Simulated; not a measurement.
# Ni4S2O10, r2SCAN: a self-consistent calculation at fixed positions

Program: an electronic-structure code (development build), plane waves with its own PAW datasets. The cell is a known structure type with other elements put in, at an estimated volume. It was generated, and needn't be a real material.

## Input

Lengths are in Å, energies in eV and positions fractional. Keys for the starting density, mixing and convergence are left out.

```yaml
crystal:
  lattice:
    - [4.56182861, 3.0764345, 0.0]
    - [4.56182861, -3.0764345, 0.0]
    - [-0.58284259, -3.0764345, -6.28441797]
  atoms:
    - { symbol: Ni, position: [0.5, 0.0, 0.0] }
    - { symbol: Ni, position: [0.0, 0.5, 0.0] }
    - { symbol: Ni, position: [0.8539, 0.0721, 0.7818] }
    - { symbol: Ni, position: [0.1461, 0.9279, 0.2182] }
    - { symbol: S, position: [0.2867, 0.6024, 0.6843] }
    - { symbol: S, position: [0.7133, 0.3976, 0.3157] }
    - { symbol: O, position: [0.4806, 0.7038, 0.7768] }
    - { symbol: O, position: [0.5194, 0.2962, 0.2232] }
    - { symbol: O, position: [0.8354, 0.2947, 0.5407] }
    - { symbol: O, position: [0.1646, 0.7053, 0.4593] }
    - { symbol: O, position: [0.1297, 0.1514, 0.9783] }
    - { symbol: O, position: [0.8703, 0.8486, 0.0217] }
    - { symbol: O, position: [0.4324, 0.301, 0.7502] }
    - { symbol: O, position: [0.9488, 0.3178, 0.2498] }
    - { symbol: O, position: [0.5676, 0.699, 0.2498] }
    - { symbol: O, position: [0.0512, 0.6822, 0.7502] }
kpoints:
  mp_grid: { grid: [4, 4, 3], shift: [0.5, 0.5, 0.0] }
magnetization:
  spin_polarized: false
scf:
  occupations: { method: fermi_dirac }
  lower_state_search: "off"
hamiltonian:
  pseudopotentials: { kind: paw }
  xc: r2scan
basis:
  ecutwfc: 500
```

## Result

- Free energy: -30868.7954 eV per cell, -1929.2997 eV per atom (its zero depends on the PAW datasets)
- Energy extrapolated to zero smearing: -30868.6435 eV per cell
- Valence electrons: 144
- k-points at the start of the run: 24
- Spin: not polarised

Electrons near each atom are the smooth valence density's integral over a sphere (radii in Å: Ni 1.38, S 1.32, O 0.95). The spheres may overlap, only waves up to 11 Å⁻¹ are summed, and the values aren't ionic charges.

| Atom | Electrons |
|---|---|
| Ni 1 | 18.13 |
| Ni 2 | 18.13 |
| Ni 3 | 18.14 |
| Ni 4 | 18.14 |
| S 5 | 11.11 |
| S 6 | 11.11 |
| O 7 | 6.04 |
| O 8 | 6.04 |
| O 9 | 6.11 |
| O 10 | 6.11 |
| O 11 | 5.79 |
| O 12 | 5.79 |
| O 13 | 6.05 |
| O 14 | 6.05 |
| O 15 | 6.05 |
| O 16 | 6.05 |

Long-wave Fourier components of the smooth valence density, as its integral over the cell times exp(-iG·r), in electrons:

| h k l | d, Å | Re | Im |
|---|---|---|---|
| 0 0 1 | 6.284 | 38.2 | 0.00 |
| 0 1 0 | 4.809 | 14.4 | 0.00 |
| 1 0 -1 | 4.809 | 14.4 | 0.00 |
| 0 1 1 | 4.638 | 19.8 | 0.00 |
| 1 0 0 | 4.638 | 19.8 | 0.00 |
| 1 1 0 | 4.542 | 9.65 | 0.00 |
| 1 1 -1 | 3.854 | -9.93 | 0.00 |
| 1 1 1 | 3.530 | -56.3 | 0.00 |
| 0 1 -1 | 3.321 | 10.3 | 0.00 |
| 1 0 -2 | 3.321 | 10.3 | 0.00 |
| 1 0 1 | 3.157 | -6.54 | 0.00 |
| 0 1 2 | 3.157 | -6.54 | 0.00 |
| 0 0 2 | 3.142 | -11.3 | 0.00 |
| 1 -1 -1 | 3.076 | 18.5 | 0.00 |

This state isn't known to be the ground state.
